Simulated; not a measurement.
# Hg2Cl4, r2SCAN: a self-consistent calculation at fixed positions

Program: an electronic-structure code (development build), plane waves with its own PAW datasets. The cell is a known structure type with other elements put in, at an estimated volume, with no exact symmetry. It was generated, and needn't be a real material.

## Input

Lengths are in Å, energies in eV and positions fractional. Keys for the starting density, mixing and convergence are left out.

```yaml
crystal:
  lattice:
    - [2.25419269, 3.29719074, -0.01472011]
    - [2.24987903, -3.29425579, 0.01963691]
    - [-0.01325264, 0.06301561, -12.11789502]
  atoms:
    - { symbol: Hg, position: [0.167263, 0.857432, 0.508514] }
    - { symbol: Hg, position: [0.878532, 0.131559, 0.990476] }
    - { symbol: Cl, position: [0.959799, 0.117852, 0.641523] }
    - { symbol: Cl, position: [0.167668, 0.905492, 0.141756] }
    - { symbol: Cl, position: [0.578886, 0.370223, 0.864635] }
    - { symbol: Cl, position: [0.437639, 0.569252, 0.369958] }
kpoints:
  mp_grid: { grid: [5, 5, 2], shift: [0.5, 0.5, 0.0] }
magnetization:
  spin_polarized: false
scf:
  occupations: { method: fermi_dirac, width: 0.0165 }
  lower_state_search: "off"
hamiltonian:
  pseudopotentials: { kind: paw }
  xc: r2scan
basis:
  ecutwfc: 500
```

## Result

- Free energy: -31994.0212 eV per cell, -5332.3369 eV per atom (its zero depends on the PAW datasets)
- Energy extrapolated to zero smearing: -31994.0212 eV per cell
- Valence electrons: 68
- k-points at the start of the run: 26
- Spin: not polarised

Electrons near each atom are the smooth valence density's integral over a sphere (radii in Å: Hg 1.40, Cl 1.28). The spheres may overlap, only waves up to 11 Å⁻¹ are summed, and the values aren't ionic charges.

| Atom | Electrons |
|---|---|
| Hg 1 | 18.55 |
| Hg 2 | 18.43 |
| Cl 3 | 6.27 |
| Cl 4 | 6.11 |
| Cl 5 | 6.19 |
| Cl 6 | 6.14 |

Long-wave Fourier components of the smooth valence density, as the integral over the cell of the density times exp(-iG·r), in electrons:

| h k l | d, Å | Re | Im |
|---|---|---|---|
| 0 0 1 | 12.117 | -0.18 | 2.28 |
| 0 0 2 | 6.059 | 31.0 | 0.37 |
| 0 0 3 | 4.039 | -0.35 | 4.71 |
| 1 0 0 | 3.721 | 16.1 | -4.89 |
| 0 1 0 | 3.716 | 18.7 | -1.23 |
| 1 0 1 | 3.561 | -4.23 | 23.9 |
| 0 1 -1 | 3.561 | -6.03 | -22.6 |
| 1 0 -1 | 3.553 | 8.42 | 18.7 |
| 0 1 1 | 3.546 | 9.39 | -19.8 |
| 1 -1 0 | 3.296 | 0.41 | -0.61 |
| 1 -1 1 | 3.188 | 1.24 | 16.8 |
| 0 1 -2 | 3.179 | 13.2 | 12.4 |
| 1 0 2 | 3.176 | 10.3 | -13.7 |
| 1 -1 -1 | 3.172 | 2.57 | 16.0 |

This state isn't known to be the ground state.
